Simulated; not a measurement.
# N2OH3, r2SCAN: a self-consistent calculation at fixed positions

Program: an electronic-structure code (development build), plane waves with its own PAW datasets. The system is an isolated atom, molecule or cluster in a periodic box.

## Input

Lengths are in Å, energies in eV and positions fractional. Keys for the starting density, mixing and convergence are left out.

```yaml
crystal:
  lattice:
    - [11.115824, 0.0, 0.0]
    - [0.0, 11.673022, 0.0]
    - [0.0, 0.0, 11.695181]
  atoms:
    - { symbol: "N", position: [0.438210274, 0.548925455, 0.453222631], spin: 1.0 }
    - { symbol: "N", position: [0.493760433, 0.44304573, 0.443410771] }
    - { symbol: O, position: [0.497644882, 0.394754586, 0.552177954] }
    - { symbol: H, position: [0.490235971, 0.606589851, 0.490989818] }
    - { symbol: H, position: [0.450847044, 0.393410149, 0.407022789] }
    - { symbol: H, position: [0.561789726, 0.437293741, 0.592977211] }
kpoints:
  mp_grid: { grid: [1, 1, 1], shift: [0.0, 0.0, 0.0] }
magnetization:
  spin_polarized: true
scf:
  occupations: { method: fermi_dirac, width: 0.0402 }
hamiltonian:
  pseudopotentials: { kind: paw }
  xc: r2scan
basis:
  ecutwfc: 500
```

## Result

- Free energy: -1381.0706 eV per cell, -230.1784 eV per atom (its zero depends on the PAW datasets)
- Energy extrapolated to zero smearing: -1381.0706 eV per cell
- Valence electrons: 19
- k-points at the start of the run: 1
- Spin: collinear
- Total spin moment of the cell: about 1.0 μB

Electrons near each atom are the smooth valence density's integral over a sphere (radii in Å: N 1.02, O 0.95, H 0.66). The spheres may overlap, only waves up to 11 Å⁻¹ are summed, and the values aren't ionic charges. The spin moments are the program's own, from other spheres that don't overlap.

| Atom | Electrons | Spin moment, μB |
|---|---|---|
| N 1 | 5.21 | 0.19 |
| N 2 | 5.79 | 0.04 |
| O 3 | 5.97 | 0.03 |
| H 4 | 1.02 | 0.00 |
| H 5 | 1.32 | 0.00 |
| H 6 | 1.00 | 0.00 |

Long-wave Fourier components of the smooth valence density, as its integral over the cell times exp(-iG·r), in electrons:

| h k l | d, Å | Re | Im |
|---|---|---|---|
| 0 0 1 | 11.695 | -17.3 | -1.34 |
| 0 1 0 | 11.673 | -16.2 | -4.19 |
| 1 0 0 | 11.116 | -17.9 | -2.24 |
| 0 1 1 | 8.262 | 15.8 | 5.22 |
| 0 1 -1 | 8.262 | 13.8 | 2.28 |
| 1 0 1 | 8.057 | 15.5 | 3.24 |
| 1 0 -1 | 8.057 | 17.2 | 0.91 |
| 1 1 0 | 8.050 | 15.8 | 6.19 |
| 1 -1 0 | 8.050 | 14.7 | -2.14 |
| 1 1 1 | 6.631 | -14.6 | -6.99 |
| 1 1 -1 | 6.631 | -14.2 | -4.23 |
| 1 -1 1 | 6.631 | -11.7 | 0.63 |
| 1 -1 -1 | 6.631 | -15.1 | 3.08 |
| 0 0 2 | 5.848 | 13.0 | 2.22 |

This state isn't known to be the ground state.
